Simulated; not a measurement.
# Pt2Pb, HSE06: a self-consistent calculation at fixed positions

Program: an electronic-structure code (development build), plane waves with its own PAW datasets. The cell is a known structure type with other elements put in, then strained and with its atoms displaced. It was generated, and needn't be a real material.

## Input

Lengths are in Å, energies in eV and positions fractional. Keys for the starting density, mixing and convergence are left out.

```yaml
crystal:
  lattice:
    - [-0.050594, 0.103088, 4.520793]
    - [2.990585, 0.030462, -0.035524]
    - [1.566288, 4.552935, -2.169573]
  atoms:
    - { symbol: Pt, position: [0.384915, 0.619071, 0.726462] }
    - { symbol: Pt, position: [0.599082, 0.450532, 0.240145] }
    - { symbol: Pb, position: [0.942387, 0.111526, 0.901909] }
kpoints:
  mp_grid: { grid: [3, 4, 3], shift: [0, 0, 0] }
magnetization:
  spin_polarized: false
scf:
  occupations: { method: fermi_dirac }
hamiltonian:
  pseudopotentials: { kind: paw }
  xc: hse06
basis:
  ecutwfc: 420
```

## Result

The hybrid ran on the mesh above. Its free energy and density were then corrected to a 4×6×4 mesh, by adding the change that a PBE run showed between the two meshes.

- Free energy: -36958.8316 eV per cell, -12319.6105 eV per atom (its zero depends on the PAW datasets)
- Valence electrons: 50
- k-points at the start of the run: 19
- Spin: not polarised

Electrons near each atom are the smooth valence density's integral over a sphere (radii in Å: Pt 1.40, Pb 1.40). The spheres may overlap, only waves up to 11 Å⁻¹ are summed, and the values aren't ionic charges.

| Atom | Electrons |
|---|---|
| Pt 1 | 17.12 |
| Pt 2 | 16.97 |
| Pb 3 | 12.11 |

Long-wave Fourier components of the smooth valence density, as its integral over the cell times exp(-iG·r), in electrons:

| h k l | d, Å | Re | Im |
|---|---|---|---|
| 0 0 1 | 4.585 | 7.21 | 5.79 |
| 1 0 0 | 4.129 | -12.3 | 2.37 |
| 1 0 -1 | 3.978 | -6.63 | -1.52 |
| 0 1 1 | 2.860 | -2.63 | 0.51 |
| 0 1 0 | 2.825 | -12.0 | -0.69 |
| 1 0 1 | 2.588 | 15.5 | 7.06 |
| 1 -1 -1 | 2.521 | 21.8 | 5.29 |
| 1 0 -2 | 2.478 | 18.3 | -6.89 |
| 1 1 0 | 2.466 | 22.7 | -4.88 |
| 0 0 2 | 2.292 | -13.8 | 1.80 |
| 2 0 -1 | 2.258 | 20.0 | 0.47 |
| 1 -1 0 | 2.217 | 7.84 | 5.92 |
| 1 1 1 | 2.212 | 2.19 | 1.57 |
| 1 -1 -2 | 2.201 | -1.53 | -1.26 |

This state isn't known to be the ground state.
